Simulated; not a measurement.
# S3IZr, PBE: a self-consistent calculation at fixed positions

Program: an electronic-structure code (development build), plane waves with its own PAW datasets. The cell is a crystal's, with a point defect. It was generated, and needn't be a real material.

## Input

Lengths are in Å, energies in eV and positions fractional. Keys for the starting density, mixing and convergence are left out.

```yaml
crystal:
  lattice:
    - [6.447583, -0.129824, -0.098191]
    - [-0.078086, 3.805307, -0.097935]
    - [-0.0998, -0.165494, 6.261201]
  atoms:
    - { symbol: S, position: [0.266225, 0.993017, 0.338529] }
    - { symbol: S, position: [0.743949, 0.016305, 0.674821] }
    - { symbol: I, position: [0.997298, 0.024997, 0.971586] }
    - { symbol: S, position: [0.238847, 0.505993, 0.823814] }
    - { symbol: Zr, position: [0.987238, 0.429239, 0.508619] }
kpoints:
  mp_grid: { grid: [3, 5, 3], shift: [0.5, 0.5, 0.5] }
magnetization:
  spin_polarized: false
scf:
  occupations: { method: fermi_dirac }
  lower_state_search: "off"
hamiltonian:
  pseudopotentials: { kind: paw }
  xc: pbe
basis:
  ecutwfc: 420
```

## Result

- Free energy: -14402.8364 eV per cell, -2880.5673 eV per atom (its zero depends on the PAW datasets)
- Energy extrapolated to zero smearing: -14402.7803 eV per cell
- Valence electrons: 47
- k-points at the start of the run: 23
- Spin: not polarised

Electrons near each atom are the smooth valence density's integral over a sphere (radii in Å: S 1.32, I 1.40, Zr 1.40). The spheres may overlap, only waves up to 11 Å⁻¹ are summed, and the values aren't ionic charges.

| Atom | Electrons |
|---|---|
| S 1 | 5.12 |
| S 2 | 5.35 |
| I 3 | 15.05 |
| S 4 | 5.26 |
| Zr 5 | 9.86 |

Long-wave Fourier components of the smooth valence density, as its integral over the cell times exp(-iG·r), in electrons:

| h k l | d, Å | Re | Im |
|---|---|---|---|
| 1 0 0 | 6.441 | 24.2 | -4.12 |
| 0 0 1 | 6.252 | 2.04 | 7.78 |
| 1 0 -1 | 4.562 | 8.68 | -5.16 |
| 1 0 1 | 4.415 | 1.37 | 1.41 |
| 0 1 0 | 3.799 | 8.69 | -5.14 |
| 1 -1 0 | 3.334 | 3.47 | 7.34 |
| 0 1 -1 | 3.326 | 11.2 | 2.44 |
| 2 0 0 | 3.220 | 8.27 | 1.27 |
| 1 1 0 | 3.214 | 5.01 | -1.66 |
| 0 1 1 | 3.173 | 12.4 | 0.23 |
| 0 0 2 | 3.126 | 11.3 | 5.14 |
| 1 -1 1 | 2.979 | 8.09 | 1.94 |
| 1 1 -1 | 2.932 | 20.5 | 1.17 |
| 1 -1 -1 | 2.906 | 21.5 | -0.28 |

This state isn't known to be the ground state.
